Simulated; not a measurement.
# Ho4Ge4Al2NaI, r2SCAN: a self-consistent calculation at fixed positions

Program: an electronic-structure code (development build), plane waves with its own PAW datasets. The cell is a stack of two films. It was generated, and needn't be a real material.

## Input

Lengths are in Å, energies in eV and positions fractional. Keys for the starting density, mixing and convergence are left out.

```yaml
crystal:
  lattice:
    - [7.021829, -0.007526, -0.03694]
    - [-0.004948, 4.47006, -0.050184]
    - [-0.054904, -0.113446, 10.206997]
  atoms:
    - { symbol: Ho, position: [0.226612, 0.139696, 0.511554] }
    - { symbol: Ho, position: [0.740786, 0.186535, 0.640345] }
    - { symbol: Ho, position: [0.865218, 0.148419, 0.270684] }
    - { symbol: Ho, position: [0.356833, 0.161398, 0.161671] }
    - { symbol: Ge, position: [0.664071, 0.66922, 0.162687] }
    - { symbol: Ge, position: [0.230858, 0.639807, 0.325532] }
    - { symbol: Ge, position: [0.397051, 0.654246, 0.649841] }
    - { symbol: Ge, position: [0.963026, 0.654517, 0.444358] }
    - { symbol: Al, position: [0.556254, 0.572701, 0.388444] }
    - { symbol: Al, position: [0.082221, 0.636468, 0.057023] }
    - { symbol: Na, position: [0.863807, 0.87064, 0.899978] }
    - { symbol: I, position: [0.407057, 0.814605, 0.857281] }
kpoints:
  mp_grid: { grid: [3, 4, 2], shift: [0.0, 0.0, 0.5] }
magnetization:
  spin_polarized: false
scf:
  occupations: { method: fermi_dirac }
  lower_state_search: standard
hamiltonian:
  pseudopotentials: { kind: paw }
  xc: r2scan
basis:
  ecutwfc: 500
```

## Result

- Free energy: -72621.6538 eV per cell, -6051.8045 eV per atom (its zero depends on the PAW datasets)
- Energy extrapolated to zero smearing: -72620.8580 eV per cell
- Valence electrons: 172
- k-points at the start of the run: 12
- Spin: not polarised

Electrons near each atom are the smooth valence density's integral over a sphere (radii in Å: Ho 1.40, Ge 1.40, Al 1.40, Na 1.40, I 1.40). The spheres may overlap, only waves up to 11 Å⁻¹ are summed, and the values aren't ionic charges.

| Atom | Electrons |
|---|---|
| Ho 1 | 18.94 |
| Ho 2 | 18.81 |
| Ho 3 | 18.92 |
| Ho 4 | 18.91 |
| Ge 5 | 13.03 |
| Ge 6 | 13.35 |
| Ge 7 | 13.32 |
| Ge 8 | 13.15 |
| Al 9 | 2.08 |
| Al 10 | 1.87 |
| Na 11 | 8.35 |
| I 12 | 15.28 |

Long-wave Fourier components of the smooth valence density, as its integral over the cell times exp(-iG·r), in electrons:

| h k l | d, Å | Re | Im |
|---|---|---|---|
| 0 0 1 | 10.205 | -27.0 | -22.2 |
| 1 0 0 | 7.021 | -7.78 | -9.55 |
| 1 0 -1 | 5.814 | -16.1 | 25.5 |
| 1 0 1 | 5.756 | -22.4 | -8.05 |
| 0 0 2 | 5.102 | -16.7 | -14.1 |
| 0 1 0 | 4.469 | 17.7 | 1.78 |
| 1 0 -2 | 4.149 | 5.00 | -42.7 |
| 0 1 -1 | 4.128 | 18.3 | 10.6 |
| 1 0 2 | 4.107 | 23.7 | 11.1 |
| 0 1 1 | 4.061 | -5.34 | 19.7 |
| 1 -1 0 | 3.774 | -4.75 | 11.2 |
| 1 1 0 | 3.766 | 9.79 | -6.14 |
| 1 1 -1 | 3.562 | -17.5 | -22.4 |
| 1 -1 1 | 3.555 | -1.25 | -15.3 |

This state isn't known to be the ground state.
